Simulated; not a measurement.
# In4Au2Eu2, PBE: a self-consistent calculation at fixed positions

Program: an electronic-structure code (development build), plane waves with its own PAW datasets. The cell matches entry 7209385 of the Crystallography Open Database, at 0.961 times its volume per atom.

## Input

Lengths are in Å, energies in eV and positions fractional. Keys for the starting density, mixing and convergence are left out.

```yaml
crystal:
  lattice:
    - [2.30965611, 5.45465675, 0.0]
    - [2.30965611, -5.45465675, 0.0]
    - [0.0, 0.0, -7.43570125]
  atoms:
    - { symbol: In, position: [0.36364, 0.63636, 0.94763] }
    - { symbol: In, position: [0.63636, 0.36364, 0.44763] }
    - { symbol: In, position: [0.63636, 0.36364, 0.05237] }
    - { symbol: In, position: [0.36364, 0.63636, 0.55237] }
    - { symbol: Au, position: [0.78946, 0.21054, 0.75] }
    - { symbol: Au, position: [0.21054, 0.78946, 0.25] }
    - { symbol: Eu, position: [0.07593, 0.92407, 0.75] }
    - { symbol: Eu, position: [0.92407, 0.07593, 0.25] }
kpoints:
  mp_grid: { grid: [4, 4, 3], shift: [0.5, 0.5, 0.0] }
magnetization:
  spin_polarized: true
scf:
  occupations: { method: fermi_dirac }
hamiltonian:
  pseudopotentials: { kind: paw }
  xc: pbe
basis:
  ecutwfc: 420
```

## Result

- Free energy: -66227.3519 eV per cell, -8278.4190 eV per atom (its zero depends on the PAW datasets)
- Energy extrapolated to zero smearing: -66227.2337 eV per cell
- Valence electrons: 124
- k-points at the start of the run: 12
- Spin: collinear
- Total spin moment of the cell: about 13.9 μB

Electrons near each atom are the smooth valence density's integral over a sphere (radii in Å: In 1.40, Au 1.40, Eu 1.40). The spheres may overlap, only waves up to 11 Å⁻¹ are summed, and the values aren't ionic charges. The spin moments are the program's own, from other spheres that don't overlap.

| Atom | Electrons | Spin moment, μB |
|---|---|---|
| In 1 | 11.56 | -0.01 |
| In 2 | 11.56 | -0.01 |
| In 3 | 11.56 | -0.01 |
| In 4 | 11.56 | -0.01 |
| Au 5 | 17.95 | -0.01 |
| Au 6 | 17.95 | -0.01 |
| Eu 7 | 14.81 | 6.73 |
| Eu 8 | 14.81 | 6.73 |

Long-wave Fourier components of the smooth valence density, as its integral over the cell times exp(-iG·r), in electrons:

| h k l | d, Å | Re | Im |
|---|---|---|---|
| 1 -1 0 | 5.455 | -18.7 | 0.00 |
| 1 -1 1 | 4.398 | -6.27 | 0.00 |
| 1 -1 -1 | 4.398 | 6.27 | 0.00 |
| 0 1 0 | 4.254 | 3.92 | 0.00 |
| 1 0 0 | 4.254 | 3.92 | 0.00 |
| 0 0 2 | 3.718 | -22.1 | 0.00 |
| 0 1 1 | 3.692 | 7.51 | 0.00 |
| 0 1 -1 | 3.692 | -7.51 | 0.00 |
| 1 0 1 | 3.692 | -7.51 | 0.00 |
| 1 0 -1 | 3.692 | 7.51 | 0.00 |
| 1 -1 2 | 3.072 | 6.14 | 0.00 |
| 1 -1 -2 | 3.072 | 6.14 | 0.00 |
| 1 -2 0 | 2.857 | 11.7 | 0.00 |
| 2 -1 0 | 2.857 | 11.7 | 0.00 |

This state isn't known to be the ground state.
